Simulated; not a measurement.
# Y2As2O8, PBE: a self-consistent calculation at fixed positions

Program: an electronic-structure code (development build), plane waves with its own PAW datasets. The cell matches entry 1010919 of the Crystallography Open Database, at 0.998 times its volume per atom.

## Input

Lengths are in Å, energies in eV and positions fractional. Keys for the starting density, mixing and convergence are left out.

```yaml
crystal:
  lattice:
    - [-3.442886, 3.442886, 3.132576]
    - [3.442886, -3.442886, 3.132576]
    - [3.442886, 3.442886, -3.132576]
  atoms:
    - { symbol: "Y", position: [0.0, 0.0, 0.0] }
    - { symbol: "Y", position: [0.75, 0.25, 0.5] }
    - { symbol: As, position: [0.5, 0.5, 0.0] }
    - { symbol: As, position: [0.25, 0.75, 0.5] }
    - { symbol: O, position: [0.477, 0.301, 0.176] }
    - { symbol: O, position: [0.051, 0.375, 0.324] }
    - { symbol: O, position: [0.125, 0.301, 0.824] }
    - { symbol: O, position: [0.051, 0.727, 0.676] }
    - { symbol: O, position: [0.273, 0.949, 0.324] }
    - { symbol: O, position: [0.699, 0.523, 0.824] }
    - { symbol: O, position: [0.625, 0.949, 0.676] }
    - { symbol: O, position: [0.699, 0.875, 0.176] }
kpoints:
  mp_grid: { grid: [4, 4, 4], shift: [0.5, 0.5, 0.5] }
magnetization:
  spin_polarized: false
scf:
  occupations: { method: fermi_dirac }
  lower_state_search: "off"
hamiltonian:
  pseudopotentials: { kind: paw }
  xc: pbe
basis:
  ecutwfc: 420
```

## Result

- Free energy: -21956.1560 eV per cell, -1829.6797 eV per atom (its zero depends on the PAW datasets)
- Energy extrapolated to zero smearing: -21956.1560 eV per cell
- Valence electrons: 100
- k-points at the start of the run: 11
- Spin: not polarised

Electrons near each atom are the smooth valence density's integral over a sphere (radii in Å: Y 1.40, As 1.40, O 0.95). The spheres may overlap, only waves up to 11 Å⁻¹ are summed, and the values aren't ionic charges.

| Atom | Electrons |
|---|---|
| Y 1 | 9.23 |
| Y 2 | 9.23 |
| As 3 | 16.16 |
| As 4 | 16.16 |
| O 5 | 5.80 |
| O 6 | 5.80 |
| O 7 | 5.80 |
| O 8 | 5.80 |
| O 9 | 5.80 |
| O 10 | 5.80 |
| O 11 | 5.80 |
| O 12 | 5.80 |

Long-wave Fourier components of the smooth valence density, as its integral over the cell times exp(-iG·r), in electrons:

| h k l | d, Å | Re | Im |
|---|---|---|---|
| 0 1 0 | 4.634 | -3.67 | 3.67 |
| 0 1 -1 | 4.634 | -3.67 | -3.67 |
| 1 0 0 | 4.634 | -3.67 | -3.67 |
| 1 0 -1 | 4.634 | -3.67 | 3.67 |
| 1 -1 1 | 3.443 | 41.1 | 0.00 |
| 1 -1 -1 | 3.443 | 41.1 | 0.00 |
| 0 1 1 | 2.764 | -12.5 | -12.5 |
| 0 1 -2 | 2.764 | -12.5 | 12.5 |
| 1 0 1 | 2.764 | -12.5 | 12.5 |
| 1 0 -2 | 2.764 | -12.5 | -12.5 |
| 1 -2 0 | 2.764 | -12.5 | 12.5 |
| 1 -2 1 | 2.764 | -12.5 | -12.5 |
| 2 -1 0 | 2.764 | -12.5 | 12.5 |
| 2 -1 -1 | 2.764 | -12.5 | -12.5 |

This state isn't known to be the ground state.
